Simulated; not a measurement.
# AuLi2Sb, PBE with spin-orbit coupling: a self-consistent calculation at fixed positions

Program: an electronic-structure code (development build), plane waves with its own PAW datasets. The cell is strained, with displaced atoms. It was generated, and needn't be a real material.

## Input

Lengths are in Å, energies in eV and positions fractional. Keys for the starting density, mixing and convergence are left out.

```yaml
crystal:
  lattice:
    - [0.048033, 3.272506, 3.239678]
    - [3.212373, 0.086273, 3.201438]
    - [3.159403, 3.181295, 0.139243]
  atoms:
    - { symbol: Au, position: [0.760737, 0.743747, 0.75206] }
    - { symbol: Li, position: [0.505819, 0.499247, 0.502887] }
    - { symbol: Sb, position: [0.007682, 0.993386, 0.007152] }
    - { symbol: Li, position: [0.243432, 0.257871, 0.250005] }
kpoints:
  mp_grid: { grid: [5, 5, 5], shift: [0.5, 0.0, 0.5] }
magnetization:
  noncollinear: true
  spin_orbit: true
scf:
  occupations: { method: fermi_dirac, width: 0.0112 }
hamiltonian:
  pseudopotentials: { kind: paw_fr }
  xc: pbe
basis:
  ecutwfc: 420
```

## Result

- Free energy: -20084.9767 eV per cell, -5021.2442 eV per atom (its zero depends on the PAW datasets)
- Energy extrapolated to zero smearing: -20084.9766 eV per cell
- Valence electrons: 40
- k-points at the start of the run: 63
- Spin: spinor wavefunctions, with every site's spin moment under 0.01 μB

Electrons near each atom are the smooth valence density's integral over a sphere (radii in Å: Au 1.40, Li 1.40, Sb 1.40). The spheres may overlap, only waves up to 11 Å⁻¹ are summed, and the values aren't ionic charges.

| Atom | Electrons |
|---|---|
| Au 1 | 18.03 |
| Li 2 | 2.86 |
| Sb 3 | 13.33 |
| Li 4 | 2.87 |

Long-wave Fourier components of the smooth valence density, as the integral over the cell of the density times exp(-iG·r), in electrons:

| h k l | d, Å | Re | Im |
|---|---|---|---|
| 1 1 1 | 3.760 | 7.81 | -12.2 |
| 1 0 0 | 3.684 | 9.27 | 11.1 |
| 0 1 0 | 3.626 | 7.53 | 11.9 |
| 0 0 1 | 3.545 | 8.20 | 10.9 |
| 1 0 1 | 3.180 | -2.96 | -0.06 |
| 0 1 1 | 3.161 | -2.93 | -0.26 |
| 1 1 0 | 3.146 | -2.92 | 0.23 |
| 2 1 1 | 2.302 | 18.6 | -1.70 |
| 1 2 1 | 2.266 | 18.3 | -0.24 |
| 1 -1 0 | 2.245 | 18.1 | -1.41 |
| 1 1 2 | 2.239 | 18.1 | -1.19 |
| 1 0 -1 | 2.195 | 17.6 | -0.44 |
| 0 1 -1 | 2.176 | 17.4 | 0.92 |
| 2 1 2 | 1.949 | 4.99 | 4.48 |

This state isn't known to be the ground state.
